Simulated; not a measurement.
# Ru4Ca4Sn4, r2SCAN: a self-consistent calculation at fixed positions

Program: an electronic-structure code (development build), plane waves with its own PAW datasets. The cell is a known structure type with other elements put in, then strained and with its atoms displaced. It was generated, and needn't be a real material.

## Input

Lengths are in Å, energies in eV and positions fractional. Keys for the starting density, mixing and convergence are left out.

```yaml
crystal:
  lattice:
    - [7.790424, 3.7e-05, 0.008959]
    - [2.2e-05, 4.669303, -0.012468]
    - [0.009962, -0.023383, 8.697893]
  atoms:
    - { symbol: Ru, position: [0.670314, 0.157137, 0.052414] }
    - { symbol: Ru, position: [0.898298, 0.733291, 0.540537] }
    - { symbol: Ru, position: [0.206336, 0.184458, 0.434944] }
    - { symbol: Ru, position: [0.352069, 0.791359, 0.938453] }
    - { symbol: Ca, position: [0.510383, 0.228325, 0.701367] }
    - { symbol: Ca, position: [0.991238, 0.689423, 0.182092] }
    - { symbol: Ca, position: [0.998677, 0.21916, 0.800446] }
    - { symbol: Ca, position: [0.433755, 0.764182, 0.316995] }
    - { symbol: Sn, position: [0.301843, 0.286875, 0.061953] }
    - { symbol: Sn, position: [0.25628, 0.763948, 0.619668] }
    - { symbol: Sn, position: [0.782913, 0.251625, 0.432589] }
    - { symbol: Sn, position: [0.746014, 0.745455, 0.880766] }
kpoints:
  mp_grid: { grid: [3, 4, 2], shift: [0.5, 0.0, 0.5] }
magnetization:
  spin_polarized: false
scf:
  occupations: { method: cold, width: 0.2091 }
  lower_state_search: "off"
hamiltonian:
  pseudopotentials: { kind: paw }
  xc: r2scan
basis:
  ecutwfc: 500
```

## Result

- Free energy: -55003.3209 eV per cell, -4583.6101 eV per atom (its zero depends on the PAW datasets)
- Energy extrapolated to zero smearing: -55003.3291 eV per cell
- Valence electrons: 160
- k-points at the start of the run: 12
- Spin: not polarised

Electrons near each atom are the smooth valence density's integral over a sphere (radii in Å: Ru 1.40, Ca 1.40, Sn 1.40). The spheres may overlap, only waves up to 11 Å⁻¹ are summed, and the values aren't ionic charges.

| Atom | Electrons |
|---|---|
| Ru 1 | 14.88 |
| Ru 2 | 14.91 |
| Ru 3 | 14.88 |
| Ru 4 | 14.99 |
| Ca 5 | 8.41 |
| Ca 6 | 8.32 |
| Ca 7 | 8.38 |
| Ca 8 | 8.43 |
| Sn 9 | 12.37 |
| Sn 10 | 12.37 |
| Sn 11 | 12.26 |
| Sn 12 | 12.33 |

Long-wave Fourier components of the smooth valence density, as its integral over the cell times exp(-iG·r), in electrons:

| h k l | d, Å | Re | Im |
|---|---|---|---|
| 0 0 1 | 8.698 | 0.14 | 6.83 |
| 1 0 0 | 7.790 | -1.60 | -6.38 |
| 1 0 1 | 5.810 | -24.4 | 2.92 |
| 1 0 -1 | 5.796 | -20.6 | 3.64 |
| 0 1 0 | 4.669 | 12.8 | 2.62 |
| 0 0 2 | 4.349 | 33.2 | 4.77 |
| 0 1 -1 | 4.123 | 13.7 | -2.27 |
| 0 1 1 | 4.105 | -9.91 | 1.76 |
| 1 1 0 | 4.005 | -2.93 | 3.60 |
| 1 -1 0 | 4.005 | -10.5 | -6.55 |
| 2 0 0 | 3.895 | -28.6 | 21.9 |
| 1 0 2 | 3.801 | -6.66 | -0.92 |
| 1 0 -2 | 3.794 | 6.10 | 2.37 |
| 1 -1 1 | 3.646 | -3.07 | 14.1 |

This state isn't known to be the ground state.
